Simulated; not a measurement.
# Ni2Ga4, a composed functional +U: a self-consistent calculation at fixed positions

Program: an electronic-structure code (development build), plane waves with its own PAW datasets. The cell is a known structure type with other elements put in, then strained and with its atoms displaced. It was generated, and needn't be a real material.

## Input

Lengths are in Å, energies in eV and positions fractional. Keys for the starting density, mixing and convergence are left out.

```yaml
crystal:
  lattice:
    - [-0.004537, 4.706167, -0.005691]
    - [-0.002839, -2.358335, 4.34323]
    - [4.099013, 2.349139, -0.007658]
  atoms:
    - { symbol: Ni, position: [0.983154, 0.010611, 0.013541] }
    - { symbol: Ni, position: [0.229137, 0.473957, 0.459192] }
    - { symbol: Ga, position: [0.671537, 0.996701, 0.649968] }
    - { symbol: Ga, position: [0.395537, 0.038681, 0.266627] }
    - { symbol: Ga, position: [0.572235, 0.510575, 0.793638] }
    - { symbol: Ga, position: [0.926398, 0.508667, 0.151515] }
kpoints:
  mp_grid: { grid: [5, 4, 5], shift: [0.5, 0.0, 0.5] }
magnetization:
  spin_polarized: false
scf:
  occupations: { method: fermi_dirac }
  lower_state_search: "off"
hamiltonian:
  pseudopotentials: { kind: paw }
  xc: { exchange: b88, correlation: lyp }
  hubbard:
    projectors: atomic
    sites: [{ species: Ni, l: d, u: 2.21, j: 0.91 }]
basis:
  ecutwfc: 420
```

## Result

- Free energy: -26866.4700 eV per cell, -4477.7450 eV per atom (its zero depends on the PAW datasets)
- Energy extrapolated to zero smearing: -26866.4324 eV per cell
- Valence electrons: 88
- k-points at the start of the run: 51
- Spin: not polarised

Electrons near each atom are the smooth valence density's integral over a sphere (radii in Å: Ni 1.38, Ga 1.40). The spheres may overlap, only waves up to 11 Å⁻¹ are summed, and the values aren't ionic charges.

| Atom | Electrons |
|---|---|
| Ni 1 | 17.76 |
| Ni 2 | 17.70 |
| Ga 3 | 12.33 |
| Ga 4 | 12.39 |
| Ga 5 | 12.30 |
| Ga 6 | 12.36 |

Eigenvalues of the Hubbard occupation matrices (for one spin):

- Ni 1 3d: 0.90 0.91 0.92 0.93 0.95
- Ni 2 3d: 0.90 0.92 0.92 0.93 0.95

Long-wave Fourier components of the smooth valence density, as its integral over the cell times exp(-iG·r), in electrons:

| h k l | d, Å | Re | Im |
|---|---|---|---|
| 0 1 0 | 4.340 | -0.10 | -4.66 |
| 0 0 1 | 4.101 | 2.11 | -5.62 |
| 1 -1 0 | 3.698 | 4.90 | 9.78 |
| 1 -1 1 | 3.696 | 3.46 | -2.97 |
| 1 0 0 | 3.695 | 4.01 | -1.56 |
| 1 0 1 | 3.687 | 1.80 | 1.37 |
| 0 1 -1 | 2.985 | 15.9 | 2.33 |
| 0 1 1 | 2.978 | 9.50 | 1.32 |
| 1 -2 1 | 2.364 | 3.50 | 1.36 |
| 1 -2 0 | 2.362 | 1.70 | -2.20 |
| 1 1 0 | 2.360 | -3.01 | 8.55 |
| 1 1 1 | 2.356 | 11.4 | -0.81 |
| 2 -1 1 | 2.353 | 1.28 | -6.27 |
| 1 0 -1 | 2.283 | 28.3 | 22.3 |

This state isn't known to be the ground state.
